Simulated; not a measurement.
# Al2I4K4, PBE: a self-consistent calculation at fixed positions

Program: an electronic-structure code (development build), plane waves with its own PAW datasets. The cell is a known structure type with other elements put in, then strained and with its atoms displaced. It was generated, and needn't be a real material.

## Input

Lengths are in Å, energies in eV and positions fractional. Keys for the starting density, mixing and convergence are left out.

```yaml
crystal:
  lattice:
    - [-0.096128, 6.524264, 0.111287]
    - [5.833535, -3.347762, -0.155114]
    - [2.40451, -0.18051, -9.033266]
  atoms:
    - { symbol: Al, position: [0.181479, 0.040049, 0.230375] }
    - { symbol: Al, position: [0.830631, 0.014209, 0.74146] }
    - { symbol: I, position: [0.288997, 0.257686, 0.507108] }
    - { symbol: I, position: [0.992465, 0.723778, 0.006915] }
    - { symbol: I, position: [0.745323, 0.729677, 0.496251] }
    - { symbol: I, position: [0.032074, 0.282241, 0.983561] }
    - { symbol: K, position: [0.478666, 0.701686, 0.134314] }
    - { symbol: K, position: [0.746627, 0.27006, 0.342895] }
    - { symbol: K, position: [0.542251, 0.278667, 0.858494] }
    - { symbol: K, position: [0.212617, 0.70307, 0.647395] }
kpoints:
  mp_grid: { grid: [3, 3, 2], shift: [0.5, 0.0, 0.5] }
magnetization:
  spin_polarized: false
scf:
  occupations: { method: fermi_dirac }
  lower_state_search: "off"
hamiltonian:
  pseudopotentials: { kind: paw }
  xc: pbe
basis:
  ecutwfc: 420
```

## Result

- Free energy: -37280.9781 eV per cell, -3728.0978 eV per atom (its zero depends on the PAW datasets)
- Energy extrapolated to zero smearing: -37280.8857 eV per cell
- Valence electrons: 110
- k-points at the start of the run: 9
- Spin: not polarised

Electrons near each atom are the smooth valence density's integral over a sphere (radii in Å: Al 1.40, I 1.40, K 1.40). The spheres may overlap, only waves up to 11 Å⁻¹ are summed, and the values aren't ionic charges.

| Atom | Electrons |
|---|---|
| Al 1 | 1.75 |
| Al 2 | 1.70 |
| I 3 | 15.17 |
| I 4 | 15.16 |
| I 5 | 15.16 |
| I 6 | 15.18 |
| K 7 | 7.84 |
| K 8 | 7.84 |
| K 9 | 7.85 |
| K 10 | 7.85 |

Long-wave Fourier components of the smooth valence density, as its integral over the cell times exp(-iG·r), in electrons:

| h k l | d, Å | Re | Im |
|---|---|---|---|
| 0 0 1 | 8.987 | 1.22 | 1.27 |
| 1 -1 0 | 5.674 | 14.9 | -4.66 |
| 1 0 0 | 5.577 | 13.5 | -0.69 |
| 0 1 0 | 5.564 | -10.6 | -1.09 |
| 0 1 1 | 5.443 | -1.19 | -0.33 |
| 1 -1 -1 | 5.208 | -25.3 | 5.62 |
| 1 0 1 | 4.989 | 28.7 | 0.10 |
| 1 0 -1 | 4.523 | 13.3 | -3.95 |
| 0 0 2 | 4.494 | 43.1 | 0.10 |
| 1 -1 1 | 4.471 | -15.1 | 3.09 |
| 0 1 -1 | 4.241 | -4.60 | 0.60 |
| 0 1 2 | 4.083 | 17.4 | 3.05 |
| 1 -1 -2 | 3.851 | 16.5 | -1.36 |
| 1 0 2 | 3.702 | 6.34 | -2.08 |

This state isn't known to be the ground state.
